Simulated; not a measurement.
# Ru4Ti4As4, PBE: a self-consistent calculation at fixed positions

Program: an electronic-structure code (development build), plane waves with its own PAW datasets. The cell is a known structure type with other elements put in, then strained and with its atoms displaced. It was generated, and needn't be a real material.

## Input

Lengths are in Å, energies in eV and positions fractional. Keys for the starting density, mixing and convergence are left out.

```yaml
crystal:
  lattice:
    - [6.450751, 0.013017, 0.061276]
    - [0.007842, 3.654281, 0.015126]
    - [0.071472, 0.029284, 7.210121]
  atoms:
    - { symbol: Ru, position: [0.876499, 0.263587, 0.081538] }
    - { symbol: Ru, position: [0.635205, 0.744348, 0.575877] }
    - { symbol: Ru, position: [0.348623, 0.224325, 0.430872] }
    - { symbol: Ru, position: [0.160076, 0.743377, 0.95715] }
    - { symbol: Ti, position: [0.98249, 0.268912, 0.689705] }
    - { symbol: Ti, position: [0.551853, 0.762823, 0.185321] }
    - { symbol: Ti, position: [0.482076, 0.255254, 0.800661] }
    - { symbol: Ti, position: [0.044444, 0.754771, 0.316936] }
    - { symbol: As, position: [0.260803, 0.295912, 0.114469] }
    - { symbol: As, position: [0.245157, 0.721598, 0.621057] }
    - { symbol: As, position: [0.740501, 0.245444, 0.391831] }
    - { symbol: As, position: [0.729642, 0.755768, 0.86365] }
kpoints:
  mp_grid: { grid: [3, 5, 3], shift: [0.0, 0.0, 0.5] }
magnetization:
  spin_polarized: false
scf:
  occupations: { method: fermi_dirac }
  lower_state_search: "off"
hamiltonian:
  pseudopotentials: { kind: paw }
  xc: pbe
basis:
  ecutwfc: 420
```

## Result

- Free energy: -52943.3683 eV per cell, -4411.9474 eV per atom (its zero depends on the PAW datasets)
- Energy extrapolated to zero smearing: -52943.2197 eV per cell
- Valence electrons: 172
- k-points at the start of the run: 23
- Spin: not polarised

Electrons near each atom are the smooth valence density's integral over a sphere (radii in Å: Ru 1.40, Ti 1.40, As 1.40). The spheres may overlap, only waves up to 11 Å⁻¹ are summed, and the values aren't ionic charges.

| Atom | Electrons |
|---|---|
| Ru 1 | 15.50 |
| Ru 2 | 15.90 |
| Ru 3 | 15.68 |
| Ru 4 | 15.79 |
| Ti 5 | 11.06 |
| Ti 6 | 11.06 |
| Ti 7 | 11.24 |
| Ti 8 | 11.12 |
| As 9 | 15.24 |
| As 10 | 14.90 |
| As 11 | 14.87 |
| As 12 | 14.89 |

Long-wave Fourier components of the smooth valence density, as its integral over the cell times exp(-iG·r), in electrons:

| h k l | d, Å | Re | Im |
|---|---|---|---|
| 0 0 1 | 7.209 | -1.47 | -0.03 |
| 1 0 0 | 6.450 | -2.77 | -2.62 |
| 1 0 1 | 4.854 | 11.8 | -5.78 |
| 1 0 -1 | 4.761 | 16.2 | 1.61 |
| 0 1 0 | 3.654 | -4.88 | 0.54 |
| 0 0 2 | 3.604 | 7.92 | -5.33 |
| 0 1 1 | 3.270 | -19.6 | -0.30 |
| 0 1 -1 | 3.249 | 13.8 | 3.10 |
| 2 0 0 | 3.225 | -22.7 | -8.06 |
| 1 1 0 | 3.185 | -2.68 | 1.48 |
| 1 -1 0 | 3.174 | -2.41 | 5.95 |
| 1 0 2 | 3.173 | -12.1 | -9.11 |
| 1 0 -2 | 3.121 | 14.8 | -2.94 |
| 2 0 1 | 2.965 | 7.85 | 1.27 |

This state isn't known to be the ground state.
